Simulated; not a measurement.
# KRu4O8, r2SCAN: a self-consistent calculation at fixed positions

Program: an electronic-structure code (development build), plane waves with its own PAW datasets. The cell is a slab in vacuum. It was generated, and needn't be a real material.

## Input

Lengths are in Å, energies in eV and positions fractional. Keys for the starting density, mixing and convergence are left out.

```yaml
crystal:
  lattice:
    - [7.466804, 0.0, 0.0]
    - [-0.628472, 3.170412, 0.0]
    - [0.0, 0.0, 23.1989314]
  atoms:
    - { symbol: K, position: [0.995695, 0.563586, 0.38936618] }
    - { symbol: Ru, position: [0.514822, 0.321621, 0.44437867] }
    - { symbol: Ru, position: [0.185554, 0.729005, 0.54014696] }
    - { symbol: Ru, position: [0.476473, 0.378308, 0.63360381] }
    - { symbol: Ru, position: [0.798357, 0.016577, 0.53978074] }
    - { symbol: O, position: [0.358091, 0.249601, 0.36639619] }
    - { symbol: O, position: [0.922091, 0.569728, 0.58754269] }
    - { symbol: O, position: [0.66547, 0.905306, 0.40290239] }
    - { symbol: O, position: [0.048709, 0.079858, 0.50168217] }
    - { symbol: O, position: [0.741733, 0.45832, 0.50713538] }
    - { symbol: O, position: [0.41183, 0.770065, 0.48458655] }
    - { symbol: O, position: [0.294745, 0.291587, 0.58478967] }
    - { symbol: O, position: [0.619638, 0.928703, 0.60149512] }
kpoints:
  mp_grid: { grid: [3, 6, 1], shift: [0.0, 0.0, 0.0] }
magnetization:
  spin_polarized: false
scf:
  occupations: { method: gaussian, width: 0.0432 }
  lower_state_search: "off"
hamiltonian:
  pseudopotentials: { kind: paw }
  xc: r2scan
efield:
  axis: 3
  dipole_correction: true
  amplitude: -0.233
basis:
  ecutwfc: 500
```

## Result

- Free energy: -29639.1431 eV per cell, -2279.9341 eV per atom (its zero depends on the PAW datasets)
- Energy extrapolated to zero smearing: -29639.1340 eV per cell
- Valence electrons: 121
- k-points at the start of the run: 10
- Spin: not polarised

Electrons near each atom are the smooth valence density's integral over a sphere (radii in Å: K 1.40, Ru 1.40, O 0.95). The spheres may overlap, only waves up to 11 Å⁻¹ are summed, and the values aren't ionic charges.

| Atom | Electrons |
|---|---|
| K 1 | 7.79 |
| Ru 2 | 14.97 |
| Ru 3 | 15.23 |
| Ru 4 | 15.42 |
| Ru 5 | 15.97 |
| O 6 | 5.33 |
| O 7 | 5.56 |
| O 8 | 5.48 |
| O 9 | 5.69 |
| O 10 | 5.86 |
| O 11 | 5.66 |
| O 12 | 5.79 |
| O 13 | 5.66 |

Long-wave Fourier components of the smooth valence density, as its integral over the cell times exp(-iG·r), in electrons:

| h k l | d, Å | Re | Im |
|---|---|---|---|
| 0 0 1 | 23.199 | -105 | 10.2 |
| 0 0 2 | 11.600 | 64.7 | -15.9 |
| 0 0 3 | 7.733 | -20.9 | 16.1 |
| 1 0 0 | 7.324 | -17.8 | 2.45 |
| 1 0 1 | 6.984 | 12.2 | -6.89 |
| 1 0 -1 | 6.984 | 12.1 | 0.44 |
| 1 0 2 | 6.193 | 0.19 | 5.45 |
| 1 0 -2 | 6.193 | 1.62 | 3.63 |
| 0 0 4 | 5.800 | -7.86 | -13.1 |
| 1 0 3 | 5.318 | -10.5 | 5.12 |
| 1 0 -3 | 5.318 | -14.3 | -13.9 |
| 0 0 5 | 4.640 | 14.9 | 10.1 |
| 1 0 4 | 4.547 | 12.7 | -20.9 |
| 1 0 -4 | 4.547 | 18.2 | 24.5 |

This state isn't known to be the ground state.
